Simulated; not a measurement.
# S6Hg4Sn2, PBE: a self-consistent calculation at fixed positions

Program: an electronic-structure code (development build), plane waves with its own PAW datasets. The cell is a known structure type with other elements put in, at an estimated volume. It was generated, and needn't be a real material.

## Input

Lengths are in Å, energies in eV and positions fractional. Keys for the starting density, mixing and convergence are left out.

```yaml
crystal:
  lattice:
    - [0.0, 3.831375, 0.0]
    - [11.510602, -1.915687, 0.0]
    - [0.519675, 0.0, -7.357807]
  atoms:
    - { symbol: S, position: [0.087, 0.174, 0.9884] }
    - { symbol: S, position: [0.913, 0.826, 0.0116] }
    - { symbol: Hg, position: [0.5059, 0.0118, 0.7475] }
    - { symbol: Hg, position: [0.4941, 0.9882, 0.2525] }
    - { symbol: Hg, position: [0.3364, 0.6728, 0.7875] }
    - { symbol: Hg, position: [0.6636, 0.3272, 0.2125] }
    - { symbol: Sn, position: [0.1491, 0.2982, 0.7188] }
    - { symbol: Sn, position: [0.8509, 0.7018, 0.2812] }
    - { symbol: S, position: [0.0894, 0.1788, 0.472] }
    - { symbol: S, position: [0.9106, 0.8212, 0.528] }
    - { symbol: S, position: [0.7141, 0.4282, 0.712] }
    - { symbol: S, position: [0.2859, 0.5718, 0.288] }
kpoints:
  mp_grid: { grid: [5, 2, 3], shift: [0.5, 0.5, 0.0] }
magnetization:
  spin_polarized: false
scf:
  occupations: { method: fermi_dirac, width: 0.0863 }
  lower_state_search: "off"
hamiltonian:
  pseudopotentials: { kind: paw }
  xc: pbe
basis:
  ecutwfc: 420
```

## Result

- Free energy: -72713.8155 eV per cell, -6059.4846 eV per atom (its zero depends on the PAW datasets)
- Energy extrapolated to zero smearing: -72713.7453 eV per cell
- Valence electrons: 144
- k-points at the start of the run: 15
- Spin: not polarised

Electrons near each atom are the smooth valence density's integral over a sphere (radii in Å: S 1.32, Hg 1.40, Sn 1.40). The spheres may overlap, only waves up to 11 Å⁻¹ are summed, and the values aren't ionic charges.

| Atom | Electrons |
|---|---|
| S 1 | 5.17 |
| S 2 | 5.17 |
| Hg 3 | 18.38 |
| Hg 4 | 18.38 |
| Hg 5 | 18.37 |
| Hg 6 | 18.37 |
| Sn 7 | 12.42 |
| Sn 8 | 12.42 |
| S 9 | 5.17 |
| S 10 | 5.17 |
| S 11 | 5.30 |
| S 12 | 5.30 |

Long-wave Fourier components of the smooth valence density, as its integral over the cell times exp(-iG·r), in electrons:

| h k l | d, Å | Re | Im |
|---|---|---|---|
| 0 1 0 | 11.482 | 12.5 | 0.00 |
| 0 0 1 | 7.358 | 0.79 | 0.00 |
| 0 1 1 | 6.403 | -2.80 | 0.00 |
| 0 1 -1 | 6.006 | 1.71 | 0.00 |
| 0 2 0 | 5.741 | -10.0 | 0.00 |
| 0 2 1 | 4.689 | 9.46 | 0.00 |
| 0 2 -1 | 4.379 | -13.9 | 0.00 |
| 0 3 0 | 3.827 | 57.4 | 0.00 |
| 1 0 0 | 3.779 | -22.7 | 0.00 |
| 1 -1 0 | 3.779 | -22.7 | 0.00 |
| 0 0 2 | 3.679 | -64.3 | 0.00 |
| 0 1 2 | 3.578 | -16.8 | 0.00 |
| 0 3 1 | 3.498 | 8.33 | 0.00 |
| 0 1 -2 | 3.434 | 15.5 | 0.00 |

This state isn't known to be the ground state.
